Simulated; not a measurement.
# SbAg3, a composed functional: a self-consistent calculation at fixed positions

Program: an electronic-structure code (development build), plane waves with its own PAW datasets. The cell matches entry 1510040 of the Crystallography Open Database, at 0.979 times its volume per atom.

## Input

Lengths are in Å, energies in eV and positions fractional. Keys for the starting density, mixing and convergence are left out.

```yaml
crystal:
  lattice:
    - [4.77910868, 0.0, 0.0]
    - [0.0, 2.95802301, 0.0]
    - [0.0, 0.0, 5.17827795]
  atoms:
    - { symbol: Sb, position: [0.0, 0.0, 0.0] }
    - { symbol: Ag, position: [0.5, 0.5, 0.17] }
    - { symbol: Ag, position: [0.0, 0.5, 0.5] }
    - { symbol: Ag, position: [0.5, 0.0, 0.65] }
kpoints:
  mp_grid: { grid: [4, 6, 4], shift: [0.0, 0.5, 0.5] }
magnetization:
  spin_polarized: false
scf:
  occupations: { method: gaussian, width: 0.1692 }
  lower_state_search: "off"
hamiltonian:
  pseudopotentials: { kind: paw }
  xc: { exchange: r2scan, correlation: pbe }
basis:
  ecutwfc: 500
```

## Result

- Free energy: -29308.7858 eV per cell, -7327.1964 eV per atom (its zero depends on the PAW datasets)
- Energy extrapolated to zero smearing: -29308.7767 eV per cell
- Valence electrons: 72
- k-points at the start of the run: 18
- Spin: not polarised

Electrons near each atom are the smooth valence density's integral over a sphere (radii in Å: Sb 1.40, Ag 1.40). The spheres may overlap, only waves up to 11 Å⁻¹ are summed, and the values aren't ionic charges.

| Atom | Electrons |
|---|---|
| Sb 1 | 13.18 |
| Ag 2 | 18.13 |
| Ag 3 | 18.12 |
| Ag 4 | 18.11 |

Long-wave Fourier components of the smooth valence density, as its integral over the cell times exp(-iG·r), in electrons:

| h k l | d, Å | Re | Im |
|---|---|---|---|
| 0 0 1 | 5.178 | -5.94 | -1.09 |
| 1 0 0 | 4.779 | -4.19 | 0.00 |
| 1 0 1 | 3.512 | -2.50 | 0.95 |
| 1 0 -1 | 3.512 | -2.50 | -0.95 |
| 0 1 0 | 2.958 | -3.73 | 0.00 |
| 0 0 2 | 2.589 | 9.49 | -20.1 |
| 0 1 1 | 2.568 | 6.93 | 18.7 |
| 0 1 -1 | 2.568 | 6.93 | -18.7 |
| 1 1 0 | 2.515 | -3.36 | 0.00 |
| 1 -1 0 | 2.515 | -3.36 | 0.00 |
| 2 0 0 | 2.390 | 38.2 | 0.00 |
| 1 0 2 | 2.276 | 24.9 | 17.6 |
| 1 0 -2 | 2.276 | 24.9 | -17.6 |
| 1 1 1 | 2.262 | 26.9 | -16.4 |

This state isn't known to be the ground state.
